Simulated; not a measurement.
# Pb2O7N2F2, r2SCAN: a self-consistent calculation at fixed positions

Program: an electronic-structure code (development build), plane waves with its own PAW datasets. The cell is strained, with displaced atoms. It was generated, and needn't be a real material.

## Input

Lengths are in Å, energies in eV and positions fractional. Keys for the starting density, mixing and convergence are left out.

```yaml
crystal:
  lattice:
    - [-5.02997, -0.003937, 0.007006]
    - [-0.00665, -0.026498, 5.025911]
    - [0.002408, 7.353287, 2.472309]
  atoms:
    - { symbol: Pb, position: [0.000321, 0.115531, 0.759633] }
    - { symbol: Pb, position: [0.001917, 0.877864, 0.236426] }
    - { symbol: O, position: [0.502918, 0.295986, 0.758389] }
    - { symbol: O, position: [0.493925, 0.063381, 0.227533] }
    - { symbol: O, position: [0.278419, 0.667826, 0.626353] }
    - { symbol: O, position: [0.710387, 0.308646, 0.374763] }
    - { symbol: O, position: [0.711278, 0.683155, 0.629824] }
    - { symbol: O, position: [0.286402, 0.298994, 0.377533] }
    - { symbol: "N", position: [0.504918, 0.55169, 0.671704] }
    - { symbol: "N", position: [0.501484, 0.230651, 0.314231] }
    - { symbol: F, position: [0.742831, 0.771514, 0.997301] }
    - { symbol: F, position: [0.254648, 0.76328, 0.005358] }
    - { symbol: O, position: [0.996461, 0.279421, 0.004309] }
kpoints:
  mp_grid: { grid: [4, 4, 3], shift: [0.0, 0.0, 0.0] }
magnetization:
  spin_polarized: false
scf:
  occupations: { method: cold, width: 0.0131 }
  lower_state_search: "off"
hamiltonian:
  pseudopotentials: { kind: paw }
  xc: r2scan
basis:
  ecutwfc: 500
```

## Result

- Free energy: -30194.9646 eV per cell, -2322.6896 eV per atom (its zero depends on the PAW datasets)
- Energy extrapolated to zero smearing: -30194.9646 eV per cell
- Valence electrons: 94
- k-points at the start of the run: 26
- Spin: not polarised

Electrons near each atom are the smooth valence density's integral over a sphere (radii in Å: Pb 1.40, O 0.95, N 1.02, F 0.96). The spheres may overlap, only waves up to 11 Å⁻¹ are summed, and the values aren't ionic charges.

| Atom | Electrons |
|---|---|
| Pb 1 | 11.72 |
| Pb 2 | 11.74 |
| O 3 | 5.97 |
| O 4 | 6.01 |
| O 5 | 5.92 |
| O 6 | 5.93 |
| O 7 | 6.03 |
| O 8 | 5.90 |
| N 9 | 6.78 |
| N 10 | 6.68 |
| F 11 | 6.60 |
| F 12 | 6.60 |
| O 13 | 5.38 |

Long-wave Fourier components of the smooth valence density, as its integral over the cell times exp(-iG·r), in electrons:

| h k l | d, Å | Re | Im |
|---|---|---|---|
| 0 0 1 | 7.366 | 2.34 | -0.14 |
| 1 0 0 | 5.030 | 2.72 | -0.11 |
| 0 1 0 | 4.772 | 7.38 | -2.51 |
| 0 1 1 | 4.741 | 7.94 | -2.03 |
| 1 0 -1 | 4.157 | 12.1 | 0.16 |
| 1 0 1 | 4.151 | 10.6 | 0.35 |
| 0 0 2 | 3.683 | -14.4 | -2.12 |
| 0 1 -1 | 3.531 | 10.5 | 17.4 |
| 0 1 2 | 3.494 | 9.01 | 16.6 |
| 1 1 0 | 3.467 | 12.6 | 4.14 |
| 1 -1 0 | 3.457 | 12.7 | -3.93 |
| 1 1 1 | 3.454 | 11.8 | 3.29 |
| 1 -1 -1 | 3.446 | 12.4 | -3.86 |
| 1 0 -2 | 2.974 | 2.00 | -0.39 |

This state isn't known to be the ground state.
